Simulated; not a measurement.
# Ca3H8, PBEsol: a self-consistent calculation at fixed positions

Program: an electronic-structure code (development build), plane waves with its own PAW datasets. The cell is a crystal's, with a point defect. It was generated, and needn't be a real material.

## Input

Lengths are in Å, energies in eV and positions fractional. Keys for the starting density, mixing and convergence are left out.

```yaml
crystal:
  lattice:
    - [5.827205, 0.167823, -0.096982]
    - [0.101268, 3.637952, -0.006991]
    - [-0.111018, -0.013263, 7.031133]
  atoms:
    - { symbol: Ca, position: [0.280452, 0.17185, 0.407182] }
    - { symbol: Ca, position: [0.23652, 0.743878, 0.916784] }
    - { symbol: Ca, position: [0.744955, 0.205085, 0.100889] }
    - { symbol: H, position: [0.127469, 0.256451, 0.068237] }
    - { symbol: H, position: [0.379689, 0.734506, 0.570279] }
    - { symbol: H, position: [0.654526, 0.300298, 0.417738] }
    - { symbol: H, position: [0.840978, 0.706878, 0.909217] }
    - { symbol: H, position: [0.025744, 0.260228, 0.665444] }
    - { symbol: H, position: [0.476325, 0.753515, 0.181308] }
    - { symbol: H, position: [0.518927, 0.298991, 0.837457] }
    - { symbol: H, position: [0.930384, 0.797756, 0.276563] }
kpoints:
  mp_grid: { grid: [3, 5, 3], shift: [0.5, 0.5, 0.0] }
magnetization:
  spin_polarized: false
scf:
  occupations: { method: fermi_dirac, width: 0.0475 }
  lower_state_search: "off"
hamiltonian:
  pseudopotentials: { kind: paw }
  xc: pbesol
basis:
  ecutwfc: 420
```

## Result

- Free energy: -5505.6354 eV per cell, -500.5123 eV per atom (its zero depends on the PAW datasets)
- Energy extrapolated to zero smearing: -5505.6183 eV per cell
- Valence electrons: 38
- k-points at the start of the run: 23
- Spin: not polarised

Electrons near each atom are the smooth valence density's integral over a sphere (radii in Å: Ca 1.40, H 0.66). The spheres may overlap, only waves up to 11 Å⁻¹ are summed, and the values aren't ionic charges.

| Atom | Electrons |
|---|---|
| Ca 1 | 8.43 |
| Ca 2 | 8.45 |
| Ca 3 | 8.50 |
| H 4 | 0.64 |
| H 5 | 0.60 |
| H 6 | 0.52 |
| H 7 | 0.57 |
| H 8 | 0.51 |
| H 9 | 0.61 |
| H 10 | 0.57 |
| H 11 | 0.56 |

Long-wave Fourier components of the smooth valence density, as its integral over the cell times exp(-iG·r), in electrons:

| h k l | d, Å | Re | Im |
|---|---|---|---|
| 0 0 1 | 7.028 | 7.51 | -5.63 |
| 1 0 0 | 5.818 | -1.29 | -7.42 |
| 1 0 -1 | 4.554 | -2.12 | 4.33 |
| 1 0 1 | 4.412 | 6.28 | 6.55 |
| 0 1 0 | 3.634 | 3.99 | -5.29 |
| 0 0 2 | 3.514 | 7.35 | 4.93 |
| 0 1 -1 | 3.231 | 6.66 | 8.00 |
| 0 1 1 | 3.224 | -9.20 | 1.65 |
| 1 1 0 | 3.163 | 5.89 | 0.19 |
| 1 0 -2 | 3.052 | -13.6 | -2.79 |
| 1 -1 0 | 3.006 | -5.92 | -2.22 |
| 1 0 2 | 2.966 | 12.5 | -4.51 |
| 2 0 0 | 2.909 | -14.1 | 1.15 |
| 1 1 -1 | 2.906 | 11.6 | 1.14 |

This state isn't known to be the ground state.
